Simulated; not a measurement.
# KSmS2, r2SCAN +U with spin-orbit coupling: a self-consistent calculation at fixed positions

Program: an electronic-structure code (development build), plane waves with its own PAW datasets. The cell is strained, with displaced atoms. It was generated, and needn't be a real material.

## Input

Lengths are in Å, energies in eV and positions fractional. Keys for the starting density, mixing and convergence are left out.

```yaml
crystal:
  lattice:
    - [2.103863, 3.467686, 0.14342]
    - [-1.996254, 3.405557, -0.015732]
    - [0.246147, -2.160448, 7.453018]
  atoms:
    - { symbol: K, position: [0.0478, 0.98666, 0.995462] }
    - { symbol: Sm, position: [0.503552, 0.434942, 0.50106], spin: 5, spin_axis: [0.0317, -0.27827, 0.95998] }
    - { symbol: S, position: [0.253938, 0.149712, 0.653916] }
    - { symbol: S, position: [0.795996, 0.709525, 0.274711] }
kpoints:
  mp_grid: { grid: [5, 5, 3], shift: [0.0, 0.5, 0.0] }
magnetization:
  noncollinear: true
  spin_orbit: true
scf:
  occupations: { method: fermi_dirac }
hamiltonian:
  pseudopotentials: { kind: paw_fr }
  xc: r2scan
  hubbard:
    projectors: all-electron-ortho-atomic
    sites: [{ species: Sm, l: f, u_eff: 7.11 }]
basis:
  ecutwfc: 500
```

## Result

- Free energy: -11600.2281 eV per cell, -2900.0570 eV per atom (its zero depends on the PAW datasets)
- Energy extrapolated to zero smearing: -11600.2281 eV per cell
- Valence electrons: 37
- k-points at the start of the run: 75
- Spin: spinor wavefunctions
- Total spin moment of the cell: about (0.2, -1.4, 4.8) μB

Electrons near each atom are the smooth valence density's integral over a sphere (radii in Å: K 1.40, Sm 1.40, S 1.32). The spheres may overlap, only waves up to 11 Å⁻¹ are summed, and the values aren't ionic charges. The spin moments are the program's own, under a smooth weight round each atom that overlaps its neighbours', so an atom can show some of a neighbour's spin and they needn't add up to the total.

| Atom | Electrons | Spin moment (x, y, z), μB |
|---|---|---|
| K 1 | 7.85 | 0.00, 0.00, 0.00 |
| Sm 2 | 13.69 | 0.15, -1.33, 4.58 |
| S 3 | 5.60 | 0.00, 0.00, 0.00 |
| S 4 | 5.39 | 0.00, 0.01, -0.03 |

Eigenvalues of the Hubbard occupation matrices (spin and orbital together):

- Sm 2 4f: 0.00 0.00 0.01 0.01 0.01 0.01 0.02 0.02 0.03 0.99 0.99 0.99 0.99 0.99

Long-wave Fourier components of the smooth valence density, as its integral over the cell times exp(-iG·r), in electrons:

| h k l | d, Å | Re | Im |
|---|---|---|---|
| 0 0 1 | 7.476 | -10.0 | -0.67 |
| 0 0 2 | 3.738 | 11.4 | -2.16 |
| 1 0 0 | 3.562 | -3.46 | -1.66 |
| 0 1 0 | 3.406 | -2.04 | -2.80 |
| 1 1 -1 | 3.377 | -2.93 | -4.96 |
| 0 1 -1 | 3.360 | 7.99 | 2.75 |
| 1 1 0 | 3.315 | 8.26 | 0.67 |
| 1 0 -1 | 3.314 | 8.86 | 0.38 |
| 1 0 1 | 3.125 | 19.1 | -1.31 |
| 0 1 1 | 2.891 | 15.8 | 6.45 |
| 1 1 -2 | 2.885 | 16.7 | 1.09 |
| 0 1 -2 | 2.809 | 0.00 | -3.19 |
| 1 1 1 | 2.773 | -0.15 | -2.38 |
| 1 0 -2 | 2.681 | -1.29 | -2.99 |

This state isn't known to be the ground state. An open f shell has many self-consistent states, and a run often ends in a higher one.
